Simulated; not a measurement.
# Ru4Ge4Lu4, a composed functional: a self-consistent calculation at fixed positions

Program: an electronic-structure code (development build), plane waves with its own PAW datasets. The cell is strained, with displaced atoms. It was generated, and needn't be a real material.

## Input

Lengths are in Å, energies in eV and positions fractional. Keys for the starting density, mixing and convergence are left out.

```yaml
crystal:
  lattice:
    - [6.924737, -0.003648, 0.016044]
    - [-0.002261, 4.318578, 0.012488]
    - [0.017057, 0.021418, 7.306624]
  atoms:
    - { symbol: Ru, position: [0.147573, 0.264282, 0.573694] }
    - { symbol: Ru, position: [0.350432, 0.775099, 0.06102] }
    - { symbol: Ru, position: [0.653597, 0.260898, 0.949704] }
    - { symbol: Ru, position: [0.846307, 0.759487, 0.439266] }
    - { symbol: Ge, position: [0.805508, 0.258387, 0.613864] }
    - { symbol: Ge, position: [0.696082, 0.754048, 0.114513] }
    - { symbol: Ge, position: [0.293056, 0.239776, 0.881149] }
    - { symbol: Ge, position: [0.202307, 0.756465, 0.389089] }
    - { symbol: Lu, position: [0.515007, 0.221499, 0.315719] }
    - { symbol: Lu, position: [0.999062, 0.730571, 0.815962] }
    - { symbol: Lu, position: [0.014175, 0.274886, 0.216608] }
    - { symbol: Lu, position: [0.493214, 0.771933, 0.685647] }
kpoints:
  mp_grid: { grid: [3, 4, 3], shift: [0.5, 0.0, 0.0] }
magnetization:
  spin_polarized: false
scf:
  occupations: { method: gaussian, width: 0.0124 }
  lower_state_search: "off"
hamiltonian:
  pseudopotentials: { kind: paw }
  xc: { exchange: r2scan, correlation: pbesol }
basis:
  ecutwfc: 500
```

## Result

- Free energy: -99856.2528 eV per cell, -8321.3544 eV per atom (its zero depends on the PAW datasets)
- Energy extrapolated to zero smearing: -99856.2525 eV per cell
- Valence electrons: 220
- k-points at the start of the run: 19
- Spin: not polarised

Electrons near each atom are the smooth valence density's integral over a sphere (radii in Å: Ru 1.40, Ge 1.40, Lu 1.40). The spheres may overlap, only waves up to 11 Å⁻¹ are summed, and the values aren't ionic charges.

| Atom | Electrons |
|---|---|
| Ru 1 | 15.43 |
| Ru 2 | 15.34 |
| Ru 3 | 15.32 |
| Ru 4 | 15.39 |
| Ge 5 | 13.42 |
| Ge 6 | 13.42 |
| Ge 7 | 13.39 |
| Ge 8 | 13.38 |
| Lu 9 | 22.92 |
| Lu 10 | 22.91 |
| Lu 11 | 22.95 |
| Lu 12 | 22.89 |

Long-wave Fourier components of the smooth valence density, as its integral over the cell times exp(-iG·r), in electrons:

| h k l | d, Å | Re | Im |
|---|---|---|---|
| 0 0 1 | 7.306 | -3.89 | -0.77 |
| 1 0 0 | 6.925 | 0.66 | -0.65 |
| 1 0 1 | 5.038 | -7.22 | 0.12 |
| 1 0 -1 | 5.014 | -12.6 | -1.50 |
| 0 1 0 | 4.319 | 2.41 | 0.14 |
| 0 1 1 | 3.727 | -26.9 | 1.14 |
| 0 1 -1 | 3.708 | 23.0 | 5.04 |
| 1 -1 0 | 3.666 | -13.2 | 0.12 |
| 1 1 0 | 3.663 | -11.8 | -3.37 |
| 0 0 2 | 3.653 | -18.4 | 4.12 |
| 2 0 0 | 3.462 | 25.4 | -5.44 |
| 1 1 1 | 3.284 | 2.06 | 1.28 |
| 1 -1 -1 | 3.280 | -1.69 | -7.80 |
| 1 -1 1 | 3.273 | 0.25 | -4.01 |

This state isn't known to be the ground state.
